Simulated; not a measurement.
# LaPd2Si2, PBE: a self-consistent calculation at fixed positions

Program: an electronic-structure code (development build), plane waves with its own PAW datasets. The cell is strained, with displaced atoms. It was generated, and needn't be a real material.

## Input

Lengths are in Å, energies in eV and positions fractional. Keys for the starting density, mixing and convergence are left out.

```yaml
crystal:
  lattice:
    - [0.031181, 4.032708, 0.017045]
    - [4.151589, 0.031181, 0.023324]
    - [2.064491, 2.012291, -4.862201]
  atoms:
    - { symbol: La, position: [0.995413, 0.997, 0.972514] }
    - { symbol: Pd, position: [0.721214, 0.232993, 0.509561] }
    - { symbol: Pd, position: [0.218343, 0.748353, 0.499384] }
    - { symbol: Si, position: [0.354967, 0.321186, 0.27729] }
    - { symbol: Si, position: [0.576586, 0.628905, 0.760196] }
kpoints:
  mp_grid: { grid: [5, 5, 4], shift: [0.0, 0.5, 0.0] }
magnetization:
  spin_polarized: false
scf:
  occupations: { method: fermi_dirac }
  lower_state_search: "off"
hamiltonian:
  pseudopotentials: { kind: paw }
  xc: pbe
basis:
  ecutwfc: 420
```

## Result

- Free energy: -21470.7544 eV per cell, -4294.1509 eV per atom (its zero depends on the PAW datasets)
- Energy extrapolated to zero smearing: -21470.7073 eV per cell
- Valence electrons: 55
- k-points at the start of the run: 51
- Spin: not polarised

Electrons near each atom are the smooth valence density's integral over a sphere (radii in Å: La 1.40, Pd 1.40, Si 1.40). The spheres may overlap, only waves up to 11 Å⁻¹ are summed, and the values aren't ionic charges.

| Atom | Electrons |
|---|---|
| La 1 | 8.37 |
| Pd 2 | 17.83 |
| Pd 3 | 17.83 |
| Si 4 | 4.07 |
| Si 5 | 3.91 |

Long-wave Fourier components of the smooth valence density, as the integral over the cell of the density times exp(-iG·r), in electrons:

| h k l | d, Å | Re | Im |
|---|---|---|---|
| 0 0 1 | 4.882 | -23.2 | 2.14 |
| 0 1 0 | 3.835 | 4.97 | -0.14 |
| 0 1 1 | 3.805 | 2.19 | 0.95 |
| 1 0 0 | 3.738 | 3.10 | -0.39 |
| 1 0 1 | 3.716 | 2.22 | 0.71 |
| 1 1 1 | 2.914 | -16.6 | -3.64 |
| 1 -1 0 | 2.871 | -16.8 | -2.81 |
| 0 1 -1 | 2.575 | 2.33 | -0.29 |
| 0 1 2 | 2.548 | 3.15 | 0.95 |
| 1 0 -1 | 2.543 | 4.05 | -0.04 |
| 1 0 2 | 2.523 | 4.99 | 1.19 |
| 1 1 0 | 2.518 | 21.9 | 4.95 |
| 1 1 2 | 2.488 | 21.6 | 4.76 |
| 1 -1 1 | 2.477 | 21.5 | 2.52 |

This state isn't known to be the ground state.
